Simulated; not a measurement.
# MnEuO2, a composed functional: a self-consistent calculation at fixed positions

Program: an electronic-structure code (development build), plane waves with its own PAW datasets. The cell is a known structure type with other elements put in, then strained and with its atoms displaced. It was generated, and needn't be a real material.

## Input

Lengths are in Å, energies in eV and positions fractional. Keys for the starting density, mixing and convergence are left out.

```yaml
crystal:
  lattice:
    - [1.83626, 3.134993, 0.069522]
    - [-1.903616, 3.173881, 0.025453]
    - [0.091531, -2.017006, 5.596433]
  atoms:
    - { symbol: Mn, position: [0.022263, 0.961178, 0.983746], spin: 4.5 }
    - { symbol: Eu, position: [0.477875, 0.526558, 0.51131], spin: -7.0 }
    - { symbol: O, position: [0.123194, 0.104154, 0.335523], spin: 0.0 }
    - { symbol: O, position: [0.855361, 0.935422, 0.657733], spin: 0.0 }
kpoints:
  mp_grid: { grid: [6, 6, 3], shift: [0, 0, 0] }
magnetization:
  spin_polarized: true
scf:
  occupations: { method: fermi_dirac }
hamiltonian:
  pseudopotentials: { kind: paw }
  xc: { preset: r2scan0, exx: 0.329 }
basis:
  ecutwfc: 500
```

## Result

- Free energy: -13820.0310 eV per cell, -3455.0078 eV per atom (its zero depends on the PAW datasets)
- Energy extrapolated to zero smearing: -13820.0310 eV per cell
- Valence electrons: 44
- k-points at the start of the run: 56
- Spin: collinear
- Total spin moment of the cell: about -2.0 μB

Electrons near each atom are the smooth valence density's integral over a sphere (radii in Å: Mn 1.40, Eu 1.40, O 0.95). The spheres may overlap, only waves up to 11 Å⁻¹ are summed, and the values aren't ionic charges. The spin moments are the program's own, from other spheres that don't overlap.

| Atom | Electrons | Spin moment, μB |
|---|---|---|
| Mn 1 | 14.35 | 3.68 |
| Eu 2 | 14.73 | -5.92 |
| O 3 | 5.78 | 0.00 |
| O 4 | 5.86 | 0.01 |

Long-wave Fourier components of the smooth valence density, as its integral over the cell times exp(-iG·r), in electrons:

| h k l | d, Å | Re | Im |
|---|---|---|---|
| 0 0 1 | 5.625 | -6.74 | 2.20 |
| 0 1 0 | 3.185 | 8.60 | 3.30 |
| 1 0 0 | 3.151 | 6.87 | -2.35 |
| 1 1 -1 | 3.082 | 7.47 | -1.03 |
| 0 1 -1 | 3.036 | 19.6 | 0.66 |
| 1 1 0 | 2.983 | 21.5 | 0.60 |
| 1 0 -1 | 2.945 | 21.6 | -0.28 |
| 0 0 2 | 2.812 | 14.8 | 0.64 |
| 1 0 1 | 2.588 | 9.49 | -0.49 |
| 0 1 1 | 2.566 | 9.48 | 2.02 |
| 1 1 -2 | 2.489 | 9.28 | 0.72 |
| 0 1 -2 | 2.346 | -4.83 | 1.60 |
| 1 1 1 | 2.340 | -5.78 | 2.74 |
| 1 0 -2 | 2.276 | -5.79 | -4.97 |

This state isn't known to be the ground state.
